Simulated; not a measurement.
# O8Y2Nb2, r2SCAN: a self-consistent calculation at fixed positions

Program: an electronic-structure code (development build), plane waves with its own PAW datasets. The cell matches entry 1530910 of the Crystallography Open Database, at 0.982 times its volume per atom.

## Input

Lengths are in Å, energies in eV and positions fractional. Keys for the starting density, mixing and convergence are left out.

```yaml
crystal:
  lattice:
    - [3.496934, 5.438957, 0.0]
    - [3.496934, -5.438957, 0.0]
    - [3.662364, 0.0, -3.783228]
  atoms:
    - { symbol: O, position: [0.286, 0.2024, 0.6626] }
    - { symbol: O, position: [0.7976, 0.714, 0.8374] }
    - { symbol: O, position: [0.714, 0.7976, 0.3374] }
    - { symbol: O, position: [0.2024, 0.286, 0.1626] }
    - { symbol: "Y", position: [0.6212, 0.3788, 0.75] }
    - { symbol: "Y", position: [0.3788, 0.6212, 0.25] }
    - { symbol: Nb, position: [0.1445, 0.8555, 0.75] }
    - { symbol: Nb, position: [0.8555, 0.1445, 0.25] }
    - { symbol: O, position: [0.5738, 0.01, 0.7032] }
    - { symbol: O, position: [0.99, 0.4262, 0.7968] }
    - { symbol: O, position: [0.4262, 0.99, 0.2968] }
    - { symbol: O, position: [0.01, 0.5738, 0.2032] }
kpoints:
  mp_grid: { grid: [4, 4, 5], shift: [0.0, 0.0, 0.0] }
magnetization:
  spin_polarized: false
scf:
  occupations: { method: gaussian, width: 0.0154 }
  lower_state_search: "off"
hamiltonian:
  pseudopotentials: { kind: paw }
  xc: r2scan
total_charge: -1
basis:
  ecutwfc: 500
```

## Result

- Free energy: -21401.8479 eV per cell, -1783.4873 eV per atom (its zero depends on the PAW datasets)
- Energy extrapolated to zero smearing: -21401.8472 eV per cell
- Valence electrons: 97
- k-points at the start of the run: 27
- Spin: not polarised

Electrons near each atom are the smooth valence density's integral over a sphere (radii in Å: O 0.95, Y 1.40, Nb 1.40). The spheres may overlap, only waves up to 11 Å⁻¹ are summed, and the values aren't ionic charges.

| Atom | Electrons |
|---|---|
| O 1 | 5.88 |
| O 2 | 5.88 |
| O 3 | 5.88 |
| O 4 | 5.88 |
| Y 5 | 8.99 |
| Y 6 | 8.99 |
| Nb 7 | 12.66 |
| Nb 8 | 12.66 |
| O 9 | 5.86 |
| O 10 | 5.86 |
| O 11 | 5.86 |
| O 12 | 5.86 |

Long-wave Fourier components of the smooth valence density, as its integral over the cell times exp(-iG·r), in electrons:

| h k l | d, Å | Re | Im |
|---|---|---|---|
| 1 -1 0 | 5.439 | -5.38 | 0.00 |
| 0 1 1 | 4.727 | -8.16 | 0.00 |
| 1 0 1 | 4.727 | 8.16 | 0.00 |
| 0 1 0 | 4.562 | 2.44 | 0.00 |
| 1 0 0 | 4.562 | 2.44 | 0.00 |
| 1 -1 1 | 3.106 | 25.4 | 0.00 |
| 1 -1 -1 | 3.106 | -25.4 | 0.00 |
| 1 -2 -1 | 2.983 | -4.21 | 0.00 |
| 2 -1 1 | 2.983 | 4.21 | 0.00 |
| 1 -2 0 | 2.940 | -7.38 | 0.00 |
| 2 -1 0 | 2.940 | -7.38 | 0.00 |
| 0 2 1 | 2.939 | -22.5 | 0.00 |
| 2 0 1 | 2.939 | 22.5 | 0.00 |
| 2 -2 0 | 2.720 | 0.40 | 0.00 |

This state isn't known to be the ground state.
